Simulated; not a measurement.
# Li2Ge2Cd2Se8, r2SCAN: a self-consistent calculation at fixed positions

Program: an electronic-structure code (development build), plane waves with its own PAW datasets. The cell is a known structure type with other elements put in, then strained and with its atoms displaced. It was generated, and needn't be a real material.

## Input

Lengths are in Å, energies in eV and positions fractional. Keys for the starting density, mixing and convergence are left out.

```yaml
crystal:
  lattice:
    - [-10.248675, -0.018449, -0.300099]
    - [0.084852, -4.9008, 3.084227]
    - [0.103139, 5.028786, 3.28674]
  atoms:
    - { symbol: Li, position: [0.998919, 0.984469, 0.990957] }
    - { symbol: Li, position: [0.502301, 0.003361, 0.995535] }
    - { symbol: Ge, position: [0.750112, 0.727982, 0.301358] }
    - { symbol: Ge, position: [0.244663, 0.303014, 0.724782] }
    - { symbol: Cd, position: [0.753504, 0.382609, 0.706152] }
    - { symbol: Cd, position: [0.250094, 0.725104, 0.391153] }
    - { symbol: Se, position: [0.920901, 0.518507, 0.08174] }
    - { symbol: Se, position: [0.074572, 0.073002, 0.529155] }
    - { symbol: Se, position: [0.580778, 0.543107, 0.076663] }
    - { symbol: Se, position: [0.42306, 0.070774, 0.521949] }
    - { symbol: Se, position: [0.748793, 0.093011, 0.279601] }
    - { symbol: Se, position: [0.253077, 0.283837, 0.107857] }
    - { symbol: Se, position: [0.747918, 0.795727, 0.680471] }
    - { symbol: Se, position: [0.251037, 0.666872, 0.80058] }
kpoints:
  mp_grid: { grid: [2, 4, 4], shift: [0.5, 0.5, 0.0] }
magnetization:
  spin_polarized: false
scf:
  occupations: { method: fermi_dirac, width: 0.0768 }
  lower_state_search: "off"
hamiltonian:
  pseudopotentials: { kind: paw }
  xc: r2scan
basis:
  ecutwfc: 500
```

## Result

- Free energy: -69380.8099 eV per cell, -4955.7721 eV per atom (its zero depends on the PAW datasets)
- Energy extrapolated to zero smearing: -69380.7195 eV per cell
- Valence electrons: 202
- k-points at the start of the run: 16
- Spin: not polarised

Electrons near each atom are the smooth valence density's integral over a sphere (radii in Å: Li 1.40, Ge 1.40, Cd 1.40, Se 1.40). The spheres may overlap, only waves up to 11 Å⁻¹ are summed, and the values aren't ionic charges.

| Atom | Electrons |
|---|---|
| Li 1 | 2.32 |
| Li 2 | 2.33 |
| Ge 3 | 13.95 |
| Ge 4 | 14.02 |
| Cd 5 | 18.90 |
| Cd 6 | 18.95 |
| Se 7 | 15.10 |
| Se 8 | 15.23 |
| Se 9 | 15.25 |
| Se 10 | 15.10 |
| Se 11 | 15.31 |
| Se 12 | 15.16 |
| Se 13 | 15.33 |
| Se 14 | 15.54 |

Long-wave Fourier components of the smooth valence density, as its integral over the cell times exp(-iG·r), in electrons:

| h k l | d, Å | Re | Im |
|---|---|---|---|
| 1 0 0 | 10.235 | 0.33 | 0.76 |
| 0 0 1 | 5.455 | -15.5 | 0.95 |
| 0 1 0 | 5.258 | -12.9 | 3.47 |
| 2 0 0 | 5.118 | -77.8 | 0.20 |
| 0 1 -1 | 4.962 | -53.9 | 2.01 |
| 1 0 -1 | 4.920 | -10.0 | 6.36 |
| 1 -1 0 | 4.770 | 8.93 | -4.42 |
| 1 0 1 | 4.715 | 9.11 | 8.30 |
| 1 1 0 | 4.590 | -10.5 | -8.87 |
| 1 1 -1 | 4.468 | -16.8 | -0.90 |
| 1 -1 1 | 4.462 | 15.9 | 2.14 |
| 2 0 -1 | 3.832 | 15.7 | 12.4 |
| 2 -1 0 | 3.758 | 15.6 | 12.0 |
| 2 0 1 | 3.640 | 17.2 | -12.3 |

This state isn't known to be the ground state.
